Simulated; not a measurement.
# Sn4Cu4Gd3, r2SCAN: a self-consistent calculation at fixed positions

Program: an electronic-structure code (development build), plane waves with its own PAW datasets. The cell is strained, with displaced atoms. It was generated, and needn't be a real material.

## Input

Lengths are in Å, energies in eV and positions fractional. Keys for the starting density, mixing and convergence are left out.

```yaml
crystal:
  lattice:
    - [-0.002658, 0.034204, 4.434003]
    - [-0.044853, -6.81062, -0.053102]
    - [7.381704, 3.43579, -2.194828]
  atoms:
    - { symbol: Sn, position: [0.496942, 0.806049, 0.019209] }
    - { symbol: Sn, position: [0.493226, 0.193657, 0.992797] }
    - { symbol: Cu, position: [0.262386, 0.156247, 0.65164] }
    - { symbol: Cu, position: [0.671176, 0.849322, 0.346564] }
    - { symbol: Cu, position: [0.301217, 0.500405, 0.661448] }
    - { symbol: Cu, position: [0.67127, 0.492406, 0.362717] }
    - { symbol: Gd, position: [0.961422, 0.500308, 0.007137] }
    - { symbol: Gd, position: [0.102879, 0.126363, 0.253605] }
    - { symbol: Gd, position: [0.853618, 0.878322, 0.728363] }
    - { symbol: Sn, position: [0.235597, 0.711044, 0.442366] }
    - { symbol: Sn, position: [0.758943, 0.30921, 0.574717] }
kpoints:
  mp_grid: { grid: [4, 3, 3], shift: [0.0, 0.5, 0.5] }
magnetization:
  spin_polarized: false
scf:
  occupations: { method: fermi_dirac }
  lower_state_search: standard
hamiltonian:
  pseudopotentials: { kind: paw }
  xc: r2scan
basis:
  ecutwfc: 500
```

## Result

- Free energy: -78699.0198 eV per cell, -7154.4563 eV per atom (its zero depends on the PAW datasets)
- Energy extrapolated to zero smearing: -78698.7700 eV per cell
- Valence electrons: 186
- k-points at the start of the run: 19
- Spin: not polarised

Electrons near each atom are the smooth valence density's integral over a sphere (radii in Å: Sn 1.40, Cu 1.40, Gd 1.40). The spheres may overlap, only waves up to 11 Å⁻¹ are summed, and the values aren't ionic charges.

| Atom | Electrons |
|---|---|
| Sn 1 | 12.55 |
| Sn 2 | 12.54 |
| Cu 3 | 18.68 |
| Cu 4 | 18.65 |
| Cu 5 | 18.74 |
| Cu 6 | 18.73 |
| Gd 7 | 15.91 |
| Gd 8 | 15.87 |
| Gd 9 | 15.88 |
| Sn 10 | 12.53 |
| Sn 11 | 12.56 |

Long-wave Fourier components of the smooth valence density, as the integral over the cell of the density times exp(-iG·r), in electrons:

| h k l | d, Å | Re | Im |
|---|---|---|---|
| 0 0 1 | 7.357 | -26.4 | 0.93 |
| 0 1 -1 | 6.211 | -5.60 | 1.14 |
| 0 1 0 | 6.149 | -7.63 | -0.97 |
| 1 0 -1 | 4.247 | -20.5 | -2.61 |
| 1 0 0 | 4.244 | -9.90 | 2.12 |
| 0 1 -2 | 4.005 | 7.85 | 3.33 |
| 0 1 1 | 3.955 | 19.1 | -3.22 |
| 1 -1 0 | 3.742 | 18.5 | 4.26 |
| 1 1 -1 | 3.689 | 12.2 | 2.15 |
| 0 0 2 | 3.679 | -0.24 | -5.34 |
| 0 2 -1 | 3.405 | 0.93 | -5.07 |
| 1 -1 1 | 3.344 | -21.5 | 0.16 |
| 1 -1 -1 | 3.327 | -19.7 | -6.45 |
| 1 1 -2 | 3.309 | -12.7 | -7.55 |

This state isn't known to be the ground state. Spin polarisation was switched off, and a magnetic state may lie much lower.
